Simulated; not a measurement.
# Co6Tm2, r2SCAN: a self-consistent calculation at fixed positions

Program: an electronic-structure code (development build), plane waves with its own PAW datasets. The cell is a known structure type with other elements put in, then strained and with its atoms displaced. It was generated, and needn't be a real material.

## Input

Lengths are in Å, energies in eV and positions fractional. Keys for the starting density, mixing and convergence are left out.

```yaml
crystal:
  lattice:
    - [5.306991, -0.107697, 0.11139]
    - [-0.088678, 4.465345, -0.014745]
    - [0.098034, -0.015761, 4.748343]
  atoms:
    - { symbol: Co, position: [0.026766, 0.505098, 0.385037] }
    - { symbol: Co, position: [0.484955, 0.001467, 0.679261] }
    - { symbol: Co, position: [0.269003, 0.004626, 0.103697] }
    - { symbol: Co, position: [0.721705, 0.994096, 0.148766] }
    - { symbol: Co, position: [0.692233, 0.427836, 0.782213] }
    - { symbol: Co, position: [0.30899, 0.490061, 0.814674] }
    - { symbol: Tm, position: [0.95966, 0.993953, 0.706853] }
    - { symbol: Tm, position: [0.47544, 0.489334, 0.342414] }
kpoints:
  mp_grid: { grid: [4, 4, 4], shift: [0.0, 0.5, 0.5] }
magnetization:
  spin_polarized: false
scf:
  occupations: { method: fermi_dirac }
  lower_state_search: standard
hamiltonian:
  pseudopotentials: { kind: paw }
  xc: r2scan
basis:
  ecutwfc: 500
```

## Result

- Free energy: -56625.9632 eV per cell, -7078.2454 eV per atom (its zero depends on the PAW datasets)
- Energy extrapolated to zero smearing: -56625.4554 eV per cell
- Valence electrons: 148
- k-points at the start of the run: 32
- Spin: not polarised

Electrons near each atom are the smooth valence density's integral over a sphere (radii in Å: Co 1.39, Tm 1.40). The spheres may overlap, only waves up to 11 Å⁻¹ are summed, and the values aren't ionic charges.

| Atom | Electrons |
|---|---|
| Co 1 | 16.62 |
| Co 2 | 17.06 |
| Co 3 | 16.79 |
| Co 4 | 16.70 |
| Co 5 | 17.24 |
| Co 6 | 17.18 |
| Tm 7 | 21.31 |
| Tm 8 | 21.42 |

Long-wave Fourier components of the smooth valence density, as its integral over the cell times exp(-iG·r), in electrons:

| h k l | d, Å | Re | Im |
|---|---|---|---|
| 1 0 0 | 5.300 | -16.1 | -2.17 |
| 0 0 1 | 4.745 | -3.77 | 13.4 |
| 0 1 0 | 4.463 | 1.53 | -7.49 |
| 1 0 1 | 3.611 | -10.1 | 0.16 |
| 1 -1 0 | 3.483 | 8.16 | 4.32 |
| 1 0 -1 | 3.465 | -0.10 | -5.37 |
| 1 1 0 | 3.349 | 15.0 | 13.5 |
| 0 1 -1 | 3.260 | 14.2 | -9.37 |
| 0 1 1 | 3.242 | 25.0 | 6.72 |
| 1 -1 1 | 2.851 | 6.29 | 1.53 |
| 1 -1 -1 | 2.767 | -2.33 | -7.13 |
| 1 1 1 | 2.765 | 3.32 | 9.81 |
| 1 1 -1 | 2.708 | 1.54 | -17.5 |
| 2 0 0 | 2.650 | 9.34 | 8.61 |

This state isn't known to be the ground state.
